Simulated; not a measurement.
# WIn, PBE with spin-orbit coupling: a self-consistent calculation at fixed positions

Program: an electronic-structure code (development build), plane waves with its own PAW datasets. The cell is a known structure type with other elements put in, at an estimated volume. It was generated, and needn't be a real material.

## Input

Lengths are in Å, energies in eV and positions fractional. Keys for the starting density, mixing and convergence are left out.

```yaml
crystal:
  lattice:
    - [1.77735748, 3.07847214, 0.0]
    - [-1.77735748, 3.07847214, 0.0]
    - [0.0, 0.0, 3.46716486]
  atoms:
    - { symbol: W, position: [0.0, 0.0, 0.0], spin: 1, spin_axis: [0.0, 0.0, 1.0] }
    - { symbol: In, position: [0.66667, 0.66666, 0.5] }
kpoints:
  mp_grid: { grid: [6, 6, 5], shift: [0.0, 0.0, 0.5] }
magnetization:
  noncollinear: true
  spin_orbit: true
scf:
  occupations: { method: fermi_dirac }
hamiltonian:
  pseudopotentials: { kind: paw_fr }
  xc: pbe
basis:
  ecutwfc: 420
```

## Result

- Free energy: -16006.2906 eV per cell, -8003.1453 eV per atom (its zero depends on the PAW datasets)
- Energy extrapolated to zero smearing: -16006.2623 eV per cell
- Valence electrons: 27
- k-points at the start of the run: 30
- Spin: spinor wavefunctions, with every site's spin moment under 0.01 μB

Electrons near each atom are the smooth valence density's integral over a sphere (radii in Å: W 1.40, In 1.40). The spheres may overlap, only waves up to 11 Å⁻¹ are summed, and the values aren't ionic charges.

| Atom | Electrons |
|---|---|
| W 1 | 12.36 |
| In 2 | 12.02 |

Long-wave Fourier components of the smooth valence density, as its integral over the cell times exp(-iG·r), in electrons:

| h k l | d, Å | Re | Im |
|---|---|---|---|
| 0 0 1 | 3.467 | -0.07 | 0.00 |
| 0 1 0 | 3.079 | 3.66 | 6.68 |
| 1 1 0 | 3.079 | 3.66 | -6.68 |
| 1 0 0 | 3.079 | 3.66 | 6.68 |
| 1 1 1 | 2.302 | 7.84 | 4.93 |
| 1 1 -1 | 2.302 | 7.84 | 4.93 |
| 0 1 1 | 2.302 | 7.84 | -4.93 |
| 0 1 -1 | 2.302 | 7.84 | -4.93 |
| 1 0 1 | 2.302 | 7.84 | -4.93 |
| 1 0 -1 | 2.302 | 7.84 | -4.93 |
| 1 2 0 | 1.777 | 7.01 | 0.00 |
| 1 -1 0 | 1.777 | 7.01 | 0.00 |
| 2 1 0 | 1.777 | 7.01 | 0.00 |
| 0 0 2 | 1.734 | 6.52 | 0.00 |

This state isn't known to be the ground state.
